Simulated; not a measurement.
# TmCl3, a composed functional: a self-consistent calculation at fixed positions

Program: an electronic-structure code (development build), plane waves with its own PAW datasets. The system is an isolated atom, molecule or cluster in a periodic box.

## Input

Lengths are in Å, energies in eV and positions fractional. Keys for the starting density, mixing and convergence are left out.

```yaml
crystal:
  lattice:
    - [12.676217, 0.0, 0.0]
    - [0.0, 14.606576, 0.0]
    - [0.0, 0.0, 14.599676]
  atoms:
    - { symbol: Tm, position: [0.449443911, 0.533821786, 0.489578778] }
    - { symbol: Cl, position: [0.581301642, 0.500792447, 0.636463755] }
    - { symbol: Cl, position: [0.418698358, 0.363364496, 0.412883592] }
    - { symbol: Cl, position: [0.577081153, 0.636635504, 0.363536245] }
kpoints:
  mp_grid: { grid: [1, 1, 1], shift: [0.0, 0.0, 0.0] }
magnetization:
  spin_polarized: false
scf:
  occupations: { method: gaussian, width: 0.0304 }
  lower_state_search: "off"
hamiltonian:
  pseudopotentials: { kind: paw }
  xc: { exchange: { b88: 0.18, slater: 0.82 }, correlation: vwn5 }
total_charge: 1
basis:
  ecutwfc: 420
```

## Result

- Free energy: -15903.1772 eV per cell, -3975.7943 eV per atom (its zero depends on the PAW datasets)
- Energy extrapolated to zero smearing: -15903.1486 eV per cell
- Valence electrons: 43
- k-points at the start of the run: 1
- Spin: not polarised

Electrons near each atom are the smooth valence density's integral over a sphere (radii in Å: Tm 1.40, Cl 1.28). The spheres may overlap, only waves up to 11 Å⁻¹ are summed, and the values aren't ionic charges.

| Atom | Electrons |
|---|---|
| Tm 1 | 20.56 |
| Cl 2 | 5.95 |
| Cl 3 | 5.95 |
| Cl 4 | 5.92 |

Long-wave Fourier components of the smooth valence density, as its integral over the cell times exp(-iG·r), in electrons:

| h k l | d, Å | Re | Im |
|---|---|---|---|
| 0 1 0 | 14.607 | -36.8 | 4.50 |
| 0 0 1 | 14.600 | -36.3 | -4.98 |
| 1 0 0 | 12.676 | -38.2 | -3.44 |
| 0 1 1 | 10.326 | 33.0 | -1.49 |
| 0 1 -1 | 10.326 | 30.1 | -5.34 |
| 1 1 0 | 9.574 | 29.5 | -1.04 |
| 1 -1 0 | 9.574 | 36.3 | 7.54 |
| 1 0 1 | 9.572 | 30.3 | 9.44 |
| 1 0 -1 | 9.572 | 34.7 | 0.72 |
| 1 1 1 | 8.006 | -25.2 | -0.30 |
| 1 1 -1 | 8.006 | -27.3 | -2.31 |
| 1 -1 1 | 8.006 | -27.0 | -12.5 |
| 1 -1 -1 | 8.006 | -34.3 | -3.45 |
| 0 2 0 | 7.303 | 23.2 | -8.39 |

This state isn't known to be the ground state.
